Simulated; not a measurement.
# NdB6, r2SCAN +U: a self-consistent calculation at fixed positions

Program: an electronic-structure code (development build), plane waves with its own PAW datasets. The cell is a known structure type with other elements put in, at an estimated volume. It was generated, and needn't be a real material.

## Input

Lengths are in Å, energies in eV and positions fractional. Keys for the starting density, mixing and convergence are left out.

```yaml
crystal:
  lattice:
    - [4.15442911, 0.0, 0.0]
    - [0.0, 4.15442911, 0.0]
    - [0.0, 0.0, 4.15442911]
  atoms:
    - { symbol: Nd, position: [0.5, 0.5, 0.5], spin: 3.0 }
    - { symbol: B, position: [0.0, 0.0, 0.2963] }
    - { symbol: B, position: [0.0, 0.0, 0.7037] }
    - { symbol: B, position: [0.2963, 0.0, 0.0] }
    - { symbol: B, position: [0.7037, 0.0, 0.0] }
    - { symbol: B, position: [0.0, 0.2963, 0.0] }
    - { symbol: B, position: [0.0, 0.7037, 0.0] }
kpoints:
  mp_grid: { grid: [4, 4, 4], shift: [0.0, 0.0, 0.0] }
magnetization:
  spin_polarized: true
scf:
  occupations: { method: fermi_dirac }
hamiltonian:
  pseudopotentials: { kind: paw }
  xc: r2scan
  hubbard: { projectors: atomic, sites: [{ species: Nd, l: f, u_eff: 5.91 }] }
basis:
  ecutwfc: 500
```

## Result

- Free energy: -8287.7673 eV per cell, -1183.9668 eV per atom (its zero depends on the PAW datasets)
- Energy extrapolated to zero smearing: -8287.7468 eV per cell
- Valence electrons: 32
- k-points at the start of the run: 36 (the crystal's symmetry wasn't imposed)
- Spin: collinear
- Total spin moment of the cell: about 3.2 μB

Electrons near each atom are the smooth valence density's integral over a sphere (radii in Å: Nd 1.40, B 1.15). The spheres may overlap, only waves up to 11 Å⁻¹ are summed, and the values aren't ionic charges. The spin moments are the program's own, from other spheres that don't overlap.

| Atom | Electrons | Spin moment, μB |
|---|---|---|
| Nd 1 | 11.35 | 3.07 |
| B 2 | 3.62 | 0.00 |
| B 3 | 3.62 | 0.00 |
| B 4 | 3.62 | 0.00 |
| B 5 | 3.62 | 0.00 |
| B 6 | 3.62 | 0.00 |
| B 7 | 3.62 | 0.00 |

Eigenvalues of the Hubbard occupation matrices (spin up; spin down):

- Nd 1 4f: 0.02 0.02 0.02 0.02 1.00 1.00 1.00; 0.01 0.01 0.01 0.01 0.01 0.01 0.02

Long-wave Fourier components of the smooth valence density, as its integral over the cell times exp(-iG·r), in electrons:

| h k l | d, Å | Re | Im |
|---|---|---|---|
| 0 0 1 | 4.154 | -1.91 | 0.00 |
| 0 1 0 | 4.154 | -1.91 | 0.00 |
| 1 0 0 | 4.154 | -1.91 | 0.00 |
| 0 1 1 | 2.938 | 7.41 | 0.00 |
| 0 1 -1 | 2.938 | 7.41 | 0.00 |
| 1 0 1 | 2.938 | 7.41 | 0.00 |
| 1 0 -1 | 2.938 | 7.41 | 0.00 |
| 1 1 0 | 2.938 | 7.41 | 0.00 |
| 1 -1 0 | 2.938 | 7.41 | 0.00 |
| 1 1 1 | 2.399 | -6.29 | 0.00 |
| 1 1 -1 | 2.399 | -6.29 | 0.00 |
| 1 -1 1 | 2.399 | -6.29 | 0.00 |
| 1 -1 -1 | 2.399 | -6.29 | 0.00 |
| 0 0 2 | 2.077 | 4.89 | 0.00 |

This state isn't known to be the ground state. An open f shell has many self-consistent states, and a run often ends in a higher one.
